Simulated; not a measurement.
# I4Be2Y, a composed functional: a self-consistent calculation at fixed positions

Program: an electronic-structure code (development build), plane waves with its own PAW datasets. The cell is a crystal's, with a point defect. It was generated, and needn't be a real material.

## Input

Lengths are in Å, energies in eV and positions fractional. Keys for the starting density, mixing and convergence are left out.

```yaml
crystal:
  lattice:
    - [-0.045022, 0.004389, 6.132649]
    - [6.127087, -0.056933, -0.044947]
    - [3.03259, 5.786536, -3.084683]
  atoms:
    - { symbol: I, position: [0.14032, 0.069711, 0.233668] }
    - { symbol: I, position: [0.878076, 0.90964, 0.780766] }
    - { symbol: I, position: [0.3559, 0.378637, 0.728453] }
    - { symbol: I, position: [0.653587, 0.664921, 0.249278] }
    - { symbol: Be, position: [0.277306, 0.047621, 0.975649] }
    - { symbol: Be, position: [0.688525, 0.977366, 0.000421] }
    - { symbol: "Y", position: [0.632619, 0.183883, 0.282642] }
kpoints:
  mp_grid: { grid: [4, 4, 3], shift: [0.0, 0.5, 0.5] }
magnetization:
  spin_polarized: false
scf:
  occupations: { method: fermi_dirac }
  lower_state_search: "off"
hamiltonian:
  pseudopotentials: { kind: paw }
  xc: { exchange: rpw86, correlation: pbe }
basis:
  ecutwfc: 420
```

## Result

- Free energy: -34338.5981 eV per cell, -4905.5140 eV per atom (its zero depends on the PAW datasets)
- Energy extrapolated to zero smearing: -34338.5176 eV per cell
- Valence electrons: 83
- k-points at the start of the run: 24
- Spin: not polarised

Electrons near each atom are the smooth valence density's integral over a sphere (radii in Å: I 1.40, Be 1.31, Y 1.40). The spheres may overlap, only waves up to 11 Å⁻¹ are summed, and the values aren't ionic charges.

| Atom | Electrons |
|---|---|
| I 1 | 15.17 |
| I 2 | 15.17 |
| I 3 | 15.13 |
| I 4 | 15.27 |
| Be 5 | 2.01 |
| Be 6 | 2.14 |
| Y 7 | 9.06 |

Long-wave Fourier components of the smooth valence density, as its integral over the cell times exp(-iG·r), in electrons:

| h k l | d, Å | Re | Im |
|---|---|---|---|
| 0 0 1 | 5.816 | 3.43 | -8.64 |
| 0 1 0 | 5.462 | 13.4 | -3.95 |
| 1 0 0 | 5.427 | -3.99 | 5.50 |
| 1 0 -1 | 5.422 | -4.01 | -4.92 |
| 0 1 1 | 5.379 | 7.82 | -3.62 |
| 1 -1 -1 | 4.366 | 14.3 | -7.40 |
| 1 1 0 | 4.302 | 1.44 | 7.87 |
| 1 -1 0 | 3.515 | 38.0 | -2.22 |
| 1 1 -1 | 3.479 | 37.2 | -2.68 |
| 1 -1 -2 | 3.468 | -36.8 | 5.38 |
| 1 1 1 | 3.439 | -37.7 | -0.58 |
| 0 1 -1 | 3.304 | 3.45 | 8.11 |
| 1 0 1 | 3.279 | 9.38 | 5.21 |
| 1 0 -2 | 3.276 | 10.0 | -5.26 |

This state isn't known to be the ground state.
